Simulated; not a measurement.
# F4Cs2Ag, PBE: a self-consistent calculation at fixed positions

Program: an electronic-structure code (development build), plane waves with its own PAW datasets. The cell is strained, with displaced atoms. It was generated, and needn't be a real material.

## Input

Lengths are in Å, energies in eV and positions fractional. Keys for the starting density, mixing and convergence are left out.

```yaml
crystal:
  lattice:
    - [0.033895, 4.550318, -0.006062]
    - [4.56684, 0.033895, 0.01528]
    - [2.276699, 2.301497, -7.144021]
  atoms:
    - { symbol: F, position: [0.130735, 0.137457, 0.715339] }
    - { symbol: F, position: [0.840159, 0.846095, 0.29573] }
    - { symbol: Cs, position: [0.342793, 0.362295, 0.281093] }
    - { symbol: Cs, position: [0.658787, 0.643865, 0.715376] }
    - { symbol: F, position: [0.50011, 0.032206, 0.997387] }
    - { symbol: F, position: [0.010704, 0.518926, 0.002362] }
    - { symbol: Ag, position: [0.974368, 0.999446, 0.997155] }
kpoints:
  mp_grid: { grid: [4, 4, 3], shift: [0.5, 0.0, 0.5] }
magnetization:
  spin_polarized: false
scf:
  occupations: { method: fermi_dirac }
  lower_state_search: "off"
hamiltonian:
  pseudopotentials: { kind: paw }
  xc: pbe
basis:
  ecutwfc: 420
```

## Result

- Free energy: -22168.8579 eV per cell, -3166.9797 eV per atom (its zero depends on the PAW datasets)
- Energy extrapolated to zero smearing: -22168.8092 eV per cell
- Valence electrons: 65
- k-points at the start of the run: 24
- Spin: not polarised

Electrons near each atom are the smooth valence density's integral over a sphere (radii in Å: F 0.96, Cs 1.40, Ag 1.40). The spheres may overlap, only waves up to 11 Å⁻¹ are summed, and the values aren't ionic charges.

| Atom | Electrons |
|---|---|
| F 1 | 6.68 |
| F 2 | 6.65 |
| Cs 3 | 6.70 |
| Cs 4 | 6.70 |
| F 5 | 6.66 |
| F 6 | 6.66 |
| Ag 7 | 18.04 |

Long-wave Fourier components of the smooth valence density, as its integral over the cell times exp(-iG·r), in electrons:

| h k l | d, Å | Re | Im |
|---|---|---|---|
| 0 0 1 | 7.149 | 24.7 | 0.39 |
| 0 1 0 | 4.358 | 16.4 | 0.06 |
| 0 1 1 | 4.341 | 16.6 | 0.17 |
| 1 0 1 | 4.339 | 15.5 | 2.47 |
| 1 0 0 | 4.332 | 17.2 | 2.76 |
| 0 0 2 | 3.574 | 7.96 | 1.10 |
| 0 1 -1 | 3.308 | 8.99 | -1.97 |
| 1 0 2 | 3.295 | 8.41 | 1.72 |
| 1 0 -1 | 3.286 | 9.25 | 0.25 |
| 0 1 2 | 3.286 | 9.01 | 0.59 |
| 1 1 1 | 3.247 | 20.1 | 5.74 |
| 1 -1 0 | 3.199 | 19.8 | 1.17 |
| 1 1 0 | 2.960 | -3.09 | 3.79 |
| 1 1 2 | 2.954 | -1.96 | 4.35 |

This state isn't known to be the ground state.
